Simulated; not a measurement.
# Ca2C2O6, Hartree-Fock: a self-consistent calculation at fixed positions

Program: an electronic-structure code (development build), plane waves with its own PAW datasets. The cell is strained, with displaced atoms. It was generated, and needn't be a real material.

## Input

Lengths are in Å, energies in eV and positions fractional. Keys for the starting density, mixing and convergence are left out.

```yaml
crystal:
  lattice:
    - [2.478473, 4.292194, -0.000583]
    - [-2.478192, 4.292032, 8.1e-05]
    - [-0.000863, -2.861744, 5.738492]
  atoms:
    - { symbol: Ca, position: [0.994865, 0.008963, 0.028182] }
    - { symbol: Ca, position: [0.496651, 0.480738, 0.503911] }
    - { symbol: C, position: [0.254796, 0.2355, 0.762597] }
    - { symbol: C, position: [0.751783, 0.737992, 0.261213] }
    - { symbol: O, position: [0.50201, 0.990026, 0.737289] }
    - { symbol: O, position: [0.187815, 0.479005, 0.742182] }
    - { symbol: O, position: [0.998058, 0.289902, 0.750012] }
    - { symbol: O, position: [0.497665, 0.025856, 0.250396] }
    - { symbol: O, position: [0.735066, 0.490348, 0.253225] }
    - { symbol: O, position: [0.971767, 0.748201, 0.247647] }
kpoints:
  mp_grid: { grid: [3, 3, 2], shift: [0, 0, 0] }
magnetization:
  spin_polarized: false
scf:
  occupations: { method: cold, width: 0.1736 }
hamiltonian:
  pseudopotentials: { kind: paw }
  xc: hf
basis:
  ecutwfc: 420
```

## Result

The hybrid ran on the mesh above. Its free energy and density were then corrected to a 4×4×3 mesh, by adding the change that a PBE run showed between the two meshes.

- Free energy: -7449.6545 eV per cell, -744.9654 eV per atom (its zero depends on the PAW datasets)
- Valence electrons: 64
- k-points at the start of the run: 10
- Spin: not polarised

Electrons near each atom are the smooth valence density's integral over a sphere (radii in Å: Ca 1.40, C 1.06, O 0.95). The spheres may overlap, only waves up to 11 Å⁻¹ are summed, and the values aren't ionic charges.

| Atom | Electrons |
|---|---|
| Ca 1 | 8.37 |
| Ca 2 | 8.43 |
| C 3 | 7.65 |
| C 4 | 6.42 |
| O 5 | 6.17 |
| O 6 | 6.45 |
| O 7 | 6.43 |
| O 8 | 6.04 |
| O 9 | 6.16 |
| O 10 | 6.32 |

Long-wave Fourier components of the smooth valence density, as the integral over the cell of the density times exp(-iG·r), in electrons:

| h k l | d, Å | Re | Im |
|---|---|---|---|
| 0 0 1 | 5.738 | -0.90 | -1.10 |
| 0 1 0 | 4.165 | -1.32 | -2.71 |
| 1 0 0 | 4.165 | 1.34 | 1.40 |
| 1 1 -1 | 4.165 | -1.05 | 3.60 |
| 1 0 -1 | 3.842 | -1.85 | -1.05 |
| 0 1 -1 | 3.841 | -0.99 | 2.34 |
| 1 1 0 | 3.841 | -5.85 | 0.42 |
| 0 1 1 | 3.039 | 23.3 | -1.68 |
| 1 1 -2 | 3.039 | 26.7 | 2.76 |
| 1 0 1 | 3.039 | 25.0 | 1.29 |
| 0 0 2 | 2.869 | -20.1 | -2.68 |
| 1 0 -2 | 2.686 | -1.10 | 0.17 |
| 1 1 1 | 2.686 | 1.60 | -4.64 |
| 0 1 -2 | 2.686 | 0.85 | 2.23 |

This state isn't known to be the ground state.
